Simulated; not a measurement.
# Li4Ge2B, PBE: a self-consistent calculation at fixed positions

Program: an electronic-structure code (development build), plane waves with its own PAW datasets. The cell is a crystal's, with a point defect. It was generated, and needn't be a real material.

## Input

Lengths are in Å, energies in eV and positions fractional. Keys for the starting density, mixing and convergence are left out.

```yaml
crystal:
  lattice:
    - [4.541069, -0.003926, -0.044671]
    - [-2.273935, 3.901659, 0.019445]
    - [-2.332826, 1.297293, 5.971695]
  atoms:
    - { symbol: Li, position: [0.403888, 0.579424, 0.225104] }
    - { symbol: Ge, position: [0.22506, 0.79346, 0.756136] }
    - { symbol: B, position: [0.131446, 0.886621, 0.386097] }
    - { symbol: Li, position: [0.869488, 0.214399, 0.496746] }
    - { symbol: Ge, position: [0.727182, 0.312212, 0.095708] }
    - { symbol: Li, position: [0.020694, 0.973521, 0.999601] }
    - { symbol: Li, position: [0.591498, 0.432061, 0.651586] }
kpoints:
  mp_grid: { grid: [5, 5, 3], shift: [0.0, 0.5, 0.5] }
magnetization:
  spin_polarized: false
scf:
  occupations: { method: fermi_dirac }
  lower_state_search: "off"
hamiltonian:
  pseudopotentials: { kind: paw }
  xc: pbe
basis:
  ecutwfc: 420
```

## Result

- Free energy: -9563.7120 eV per cell, -1366.2446 eV per atom (its zero depends on the PAW datasets)
- Energy extrapolated to zero smearing: -9563.6806 eV per cell
- Valence electrons: 43
- k-points at the start of the run: 38
- Spin: not polarised

Electrons near each atom are the smooth valence density's integral over a sphere (radii in Å: Li 1.40, Ge 1.40, B 1.15). The spheres may overlap, only waves up to 11 Å⁻¹ are summed, and the values aren't ionic charges.

| Atom | Electrons |
|---|---|
| Li 1 | 2.73 |
| Ge 2 | 12.87 |
| B 3 | 2.29 |
| Li 4 | 2.78 |
| Ge 5 | 12.73 |
| Li 6 | 2.91 |
| Li 7 | 2.88 |

Long-wave Fourier components of the smooth valence density, as its integral over the cell times exp(-iG·r), in electrons:

| h k l | d, Å | Re | Im |
|---|---|---|---|
| 0 0 1 | 5.949 | 7.89 | 3.30 |
| 1 -1 -1 | 3.849 | -9.01 | 0.22 |
| 1 0 0 | 3.815 | 1.48 | -0.16 |
| 0 1 0 | 3.811 | -0.99 | 0.08 |
| 1 0 -1 | 3.614 | -14.3 | 4.67 |
| 1 -1 0 | 3.572 | -15.9 | -10.4 |
| 0 1 1 | 3.571 | -15.3 | -1.01 |
| 0 0 2 | 2.975 | -4.70 | -9.11 |
| 1 -1 -2 | 2.973 | 9.33 | -3.81 |
| 0 1 -1 | 2.939 | 10.7 | -9.05 |
| 1 0 1 | 2.919 | 11.8 | 7.63 |
| 1 0 -2 | 2.664 | -7.20 | 9.75 |
| 0 1 2 | 2.631 | -8.73 | -7.30 |
| 1 -1 1 | 2.620 | -1.14 | -7.70 |

This state isn't known to be the ground state.
